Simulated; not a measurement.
# Si2Br6Cs2, PBE: a self-consistent calculation at fixed positions

Program: an electronic-structure code (development build), plane waves with its own PAW datasets. The cell is a known structure type with other elements put in, at an estimated volume. It was generated, and needn't be a real material.

## Input

Lengths are in Å, energies in eV and positions fractional. Keys for the starting density, mixing and convergence are left out.

```yaml
crystal:
  lattice:
    - [3.833131, 6.639177, 0.0]
    - [-3.833131, 6.639177, 0.0]
    - [0.0, 0.0, 6.5603]
  atoms:
    - { symbol: Si, position: [0.0, 0.0, 0.0] }
    - { symbol: Si, position: [0.0, 0.0, 0.5] }
    - { symbol: Br, position: [0.153, 0.153, 0.25] }
    - { symbol: Br, position: [0.847, 0.306, 0.75] }
    - { symbol: Br, position: [0.694, 0.153, 0.25] }
    - { symbol: Br, position: [0.847, 0.847, 0.75] }
    - { symbol: Br, position: [0.153, 0.694, 0.25] }
    - { symbol: Br, position: [0.306, 0.847, 0.75] }
    - { symbol: Cs, position: [0.3333, 0.3334, 0.75] }
    - { symbol: Cs, position: [0.6666, 0.6667, 0.25] }
kpoints:
  mp_grid: { grid: [3, 3, 3], shift: [0.0, 0.0, 0.0] }
magnetization:
  spin_polarized: false
scf:
  occupations: { method: methfessel_paxton, width: 0.0683 }
  lower_state_search: "off"
hamiltonian:
  pseudopotentials: { kind: paw }
  xc: pbe
basis:
  ecutwfc: 420
```

## Result

- Free energy: -29320.9764 eV per cell, -2932.0976 eV per atom (its zero depends on the PAW datasets)
- Energy extrapolated to zero smearing: -29320.9764 eV per cell
- Valence electrons: 68
- k-points at the start of the run: 8
- Spin: not polarised

Electrons near each atom are the smooth valence density's integral over a sphere (radii in Å: Si 1.40, Br 1.40, Cs 1.40). The spheres may overlap, only waves up to 11 Å⁻¹ are summed, and the values aren't ionic charges.

| Atom | Electrons |
|---|---|
| Si 1 | 3.07 |
| Si 2 | 3.07 |
| Br 3 | 6.12 |
| Br 4 | 6.12 |
| Br 5 | 6.12 |
| Br 6 | 6.12 |
| Br 7 | 6.12 |
| Br 8 | 6.12 |
| Cs 9 | 6.67 |
| Cs 10 | 6.67 |

Long-wave Fourier components of the smooth valence density, as its integral over the cell times exp(-iG·r), in electrons:

| h k l | d, Å | Re | Im |
|---|---|---|---|
| 0 1 0 | 6.639 | 8.50 | 0.00 |
| 1 0 0 | 6.639 | 8.50 | 0.00 |
| 1 1 0 | 6.639 | 8.50 | 0.00 |
| 0 1 1 | 4.667 | 2.53 | 0.00 |
| 0 1 -1 | 4.667 | -2.53 | 0.00 |
| 1 0 1 | 4.667 | 2.53 | 0.00 |
| 1 0 -1 | 4.667 | -2.53 | 0.00 |
| 1 1 1 | 4.667 | -2.53 | 0.00 |
| 1 1 -1 | 4.667 | 2.53 | 0.00 |
| 1 -1 0 | 3.833 | 4.50 | 0.01 |
| 1 2 0 | 3.833 | 4.50 | 0.00 |
| 2 1 0 | 3.833 | 4.50 | 0.00 |
| 0 2 0 | 3.320 | -10.9 | 0.00 |
| 2 0 0 | 3.320 | -10.9 | 0.00 |

This state isn't known to be the ground state.
